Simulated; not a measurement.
# Sb8V6, PBE: a self-consistent calculation at fixed positions

Program: an electronic-structure code (development build), plane waves with its own PAW datasets. The cell is a known structure type with other elements put in, then strained and with its atoms displaced. It was generated, and needn't be a real material.

## Input

Lengths are in Å, energies in eV and positions fractional. Keys for the starting density, mixing and convergence are left out.

```yaml
crystal:
  lattice:
    - [-4.207213, 4.142563, 4.313517]
    - [4.127869, -4.233674, 4.325285]
    - [4.422094, 4.448555, -4.404629]
  atoms:
    - { symbol: Sb, position: [0.138036, 0.158421, 0.171962] }
    - { symbol: Sb, position: [0.836245, 0.496516, 0.023169] }
    - { symbol: Sb, position: [0.505476, 0.001523, 0.326676] }
    - { symbol: Sb, position: [0.992915, 0.812394, 0.470467] }
    - { symbol: Sb, position: [0.352818, 0.525264, 0.01139] }
    - { symbol: Sb, position: [0.678308, 0.66324, 0.658101] }
    - { symbol: Sb, position: [0.019182, 0.325651, 0.50964] }
    - { symbol: Sb, position: [0.499277, 0.005079, 0.826924] }
    - { symbol: V, position: [0.247076, 0.585058, 0.360554] }
    - { symbol: V, position: [0.349557, 0.196695, 0.603634] }
    - { symbol: V, position: [0.782607, 0.901091, 0.156372] }
    - { symbol: V, position: [0.114591, 0.763009, 0.894905] }
    - { symbol: V, position: [0.612301, 0.362074, 0.243632] }
    - { symbol: V, position: [0.857648, 0.088238, 0.737337] }
kpoints:
  mp_grid: { grid: [3, 3, 3], shift: [0.5, 0.5, 0.5] }
magnetization:
  spin_polarized: false
scf:
  occupations: { method: fermi_dirac }
  lower_state_search: "off"
hamiltonian:
  pseudopotentials: { kind: paw }
  xc: pbe
basis:
  ecutwfc: 420
```

## Result

- Free energy: -69343.7388 eV per cell, -4953.1242 eV per atom (its zero depends on the PAW datasets)
- Energy extrapolated to zero smearing: -69343.3177 eV per cell
- Valence electrons: 198
- k-points at the start of the run: 14
- Spin: not polarised

Electrons near each atom are the smooth valence density's integral over a sphere (radii in Å: Sb 1.40, V 1.40). The spheres may overlap, only waves up to 11 Å⁻¹ are summed, and the values aren't ionic charges.

| Atom | Electrons |
|---|---|
| Sb 1 | 13.25 |
| Sb 2 | 13.13 |
| Sb 3 | 13.16 |
| Sb 4 | 13.19 |
| Sb 5 | 13.09 |
| Sb 6 | 13.15 |
| Sb 7 | 13.16 |
| Sb 8 | 13.14 |
| V 9 | 11.90 |
| V 10 | 11.91 |
| V 11 | 11.99 |
| V 12 | 11.82 |
| V 13 | 11.83 |
| V 14 | 11.83 |

Long-wave Fourier components of the smooth valence density, as its integral over the cell times exp(-iG·r), in electrons:

| h k l | d, Å | Re | Im |
|---|---|---|---|
| 0 0 1 | 6.210 | -2.39 | -9.44 |
| 0 1 -1 | 6.151 | -0.62 | -1.55 |
| 1 0 -1 | 6.127 | 0.33 | 4.14 |
| 1 0 0 | 6.026 | 4.41 | 1.21 |
| 0 1 0 | 6.020 | 5.99 | 0.22 |
| 1 -1 0 | 5.908 | 3.51 | 0.02 |
| 1 1 -1 | 4.318 | 7.69 | 5.11 |
| 1 -1 1 | 4.291 | -2.46 | -3.99 |
| 1 -1 -1 | 4.271 | -6.16 | 0.32 |
| 0 1 -2 | 3.601 | -13.8 | 6.20 |
| 1 1 -2 | 3.592 | 23.1 | -13.7 |
| 1 0 -2 | 3.590 | 8.27 | -12.5 |
| 1 0 1 | 3.529 | -10.9 | 5.29 |
| 0 1 1 | 3.522 | -13.5 | 14.6 |

This state isn't known to be the ground state.
